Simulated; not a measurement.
# Au6Sn6K2, a composed functional: a self-consistent calculation at fixed positions

Program: an electronic-structure code (development build), plane waves with its own PAW datasets. The cell is strained, with displaced atoms. It was generated, and needn't be a real material.

## Input

Lengths are in Å, energies in eV and positions fractional. Keys for the starting density, mixing and convergence are left out.

```yaml
crystal:
  lattice:
    - [4.664168, -0.104062, 0.028693]
    - [-0.170974, 8.00173, -0.067366]
    - [0.057064, -0.081543, 8.968311]
  atoms:
    - { symbol: Au, position: [0.259584, 0.250117, 0.06398] }
    - { symbol: Au, position: [0.746495, 0.754362, 0.926104] }
    - { symbol: Au, position: [0.252138, 0.537891, 0.586494] }
    - { symbol: Au, position: [0.24536, 0.949465, 0.581965] }
    - { symbol: Au, position: [0.745058, 0.468527, 0.420865] }
    - { symbol: Au, position: [0.75378, 0.045501, 0.424526] }
    - { symbol: Sn, position: [0.247708, 0.243815, 0.389589] }
    - { symbol: Sn, position: [0.75329, 0.746854, 0.61214] }
    - { symbol: Sn, position: [0.258652, 0.549628, 0.877036] }
    - { symbol: Sn, position: [0.26419, 0.955053, 0.879524] }
    - { symbol: Sn, position: [0.753727, 0.449061, 0.123797] }
    - { symbol: Sn, position: [0.752141, 0.042181, 0.125938] }
    - { symbol: K, position: [0.244287, 0.749211, 0.260132] }
    - { symbol: K, position: [0.752027, 0.24746, 0.737809] }
kpoints:
  mp_grid: { grid: [4, 3, 2], shift: [0.5, 0.0, 0.5] }
magnetization:
  spin_polarized: false
scf:
  occupations: { method: fermi_dirac, width: 0.0184 }
  lower_state_search: "off"
hamiltonian:
  pseudopotentials: { kind: paw }
  xc: { exchange: r2scan, correlation: pbesol }
basis:
  ecutwfc: 500
```

## Result

- Free energy: -118445.9448 eV per cell, -8460.4246 eV per atom (its zero depends on the PAW datasets)
- Energy extrapolated to zero smearing: -118445.9448 eV per cell
- Valence electrons: 216
- k-points at the start of the run: 12
- Spin: not polarised

Electrons near each atom are the smooth valence density's integral over a sphere (radii in Å: Au 1.40, Sn 1.40, K 1.40). The spheres may overlap, only waves up to 11 Å⁻¹ are summed, and the values aren't ionic charges.

| Atom | Electrons |
|---|---|
| Au 1 | 17.91 |
| Au 2 | 17.93 |
| Au 3 | 17.97 |
| Au 4 | 17.95 |
| Au 5 | 17.95 |
| Au 6 | 17.95 |
| Sn 7 | 12.18 |
| Sn 8 | 12.23 |
| Sn 9 | 12.25 |
| Sn 10 | 12.25 |
| Sn 11 | 12.23 |
| Sn 12 | 12.22 |
| K 13 | 7.87 |
| K 14 | 7.87 |

Long-wave Fourier components of the smooth valence density, as its integral over the cell times exp(-iG·r), in electrons:

| h k l | d, Å | Re | Im |
|---|---|---|---|
| 0 0 1 | 8.967 | -14.1 | 2.11 |
| 0 1 0 | 7.995 | 0.35 | 1.34 |
| 0 1 -1 | 6.019 | 33.1 | -0.48 |
| 0 1 1 | 5.917 | -31.6 | -1.39 |
| 1 0 0 | 4.661 | -1.57 | 0.08 |
| 0 0 2 | 4.483 | 42.9 | -0.39 |
| 1 0 1 | 4.156 | 16.7 | -2.25 |
| 1 0 -1 | 4.115 | -21.2 | -0.22 |
| 1 -1 0 | 4.105 | 11.0 | -0.25 |
| 0 2 0 | 3.998 | 21.9 | -0.50 |
| 1 1 0 | 3.952 | -8.98 | 0.38 |
| 0 1 -2 | 3.939 | 4.14 | -2.21 |
| 0 1 2 | 3.882 | -1.87 | -0.55 |
| 1 -1 1 | 3.760 | 12.5 | 0.61 |

This state isn't known to be the ground state.
